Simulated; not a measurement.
# C5ON2H12, PBE: a self-consistent calculation at fixed positions

Program: an electronic-structure code (development build), plane waves with its own PAW datasets. The system is an isolated atom, molecule or cluster in a periodic box.

## Input

Lengths are in Å, energies in eV and positions fractional. Keys for the starting density, mixing and convergence are left out.

```yaml
crystal:
  lattice:
    - [14.543462, 0.0, 0.0]
    - [0.0, 12.696846, 0.0]
    - [0.0, 0.0, 15.876705]
  atoms:
    - { symbol: C, position: [0.616730159, 0.508212208, 0.397659664] }
    - { symbol: C, position: [0.514196419, 0.532370278, 0.405320523] }
    - { symbol: O, position: [0.495929393, 0.603940507, 0.473002916] }
    - { symbol: C, position: [0.498815245, 0.543888748, 0.548588497] }
    - { symbol: C, position: [0.409524585, 0.484336273, 0.559822947] }
    - { symbol: C, position: [0.396483887, 0.456561144, 0.649846888] }
    - { symbol: "N", position: [0.485192052, 0.587088862, 0.327401006] }
    - { symbol: "N", position: [0.401196655, 0.60601338, 0.315077182] }
    - { symbol: H, position: [0.635418915, 0.488678039, 0.335818344] }
    - { symbol: H, position: [0.633652853, 0.449037756, 0.441383409] }
    - { symbol: H, position: [0.656038735, 0.578520073, 0.415925044] }
    - { symbol: H, position: [0.477500438, 0.462093633, 0.409301989] }
    - { symbol: H, position: [0.506931254, 0.599366526, 0.601541606] }
    - { symbol: H, position: [0.555589364, 0.490802854, 0.548977298] }
    - { symbol: H, position: [0.411950203, 0.412230197, 0.52398] }
    - { symbol: H, position: [0.353099813, 0.530528887, 0.536456549] }
    - { symbol: H, position: [0.343961265, 0.39398662, 0.657112734] }
    - { symbol: H, position: [0.37258767, 0.522247585, 0.684922818] }
    - { symbol: H, position: [0.460248804, 0.428000858, 0.676489264] }
    - { symbol: H, position: [0.356282985, 0.587816479, 0.358243673] }
kpoints:
  mp_grid: { grid: [1, 1, 1], shift: [0.0, 0.0, 0.0] }
magnetization:
  spin_polarized: false
scf:
  occupations: { method: fermi_dirac }
  lower_state_search: "off"
hamiltonian:
  pseudopotentials: { kind: paw }
  xc: pbe
basis:
  ecutwfc: 420
```

## Result

- Free energy: -2779.7086 eV per cell, -138.9854 eV per atom (its zero depends on the PAW datasets)
- Energy extrapolated to zero smearing: -2779.7086 eV per cell
- Valence electrons: 48
- k-points at the start of the run: 1
- Spin: not polarised

Electrons near each atom are the smooth valence density's integral over a sphere (radii in Å: C 1.06, O 0.95, N 1.02, H 0.66). The spheres may overlap, only waves up to 11 Å⁻¹ are summed, and the values aren't ionic charges.

| Atom | Electrons |
|---|---|
| C 1 | 4.73 |
| C 2 | 4.91 |
| O 3 | 5.95 |
| C 4 | 4.84 |
| C 5 | 4.79 |
| C 6 | 4.72 |
| N 7 | 5.43 |
| N 8 | 5.47 |
| H 9 | 0.92 |
| H 10 | 0.93 |
| H 11 | 0.86 |
| H 12 | 0.96 |
| H 13 | 0.87 |
| H 14 | 0.93 |
| H 15 | 0.91 |
| H 16 | 0.90 |
| H 17 | 0.86 |
| H 18 | 0.92 |
| H 19 | 0.89 |
| H 20 | 1.05 |

Long-wave Fourier components of the smooth valence density, as its integral over the cell times exp(-iG·r), in electrons:

| h k l | d, Å | Re | Im |
|---|---|---|---|
| 0 0 1 | 15.877 | -34.8 | -7.89 |
| 1 0 0 | 14.543 | -40.9 | -6.31 |
| 0 1 0 | 12.697 | -42.3 | 9.61 |
| 1 0 1 | 10.724 | 33.6 | 10.0 |
| 1 0 -1 | 10.724 | 26.3 | -4.04 |
| 0 1 1 | 9.916 | 38.6 | -0.39 |
| 0 1 -1 | 9.916 | 23.2 | -12.7 |
| 1 1 0 | 9.565 | 36.6 | -3.97 |
| 1 -1 0 | 9.565 | 35.2 | 14.2 |
| 1 1 1 | 8.193 | -36.7 | -4.51 |
| 1 1 -1 | 8.193 | -16.0 | 12.3 |
| 1 -1 1 | 8.193 | -24.1 | -11.4 |
| 1 -1 -1 | 8.193 | -29.1 | -6.14 |
| 0 0 2 | 7.938 | 8.49 | 7.52 |

This state isn't known to be the ground state.
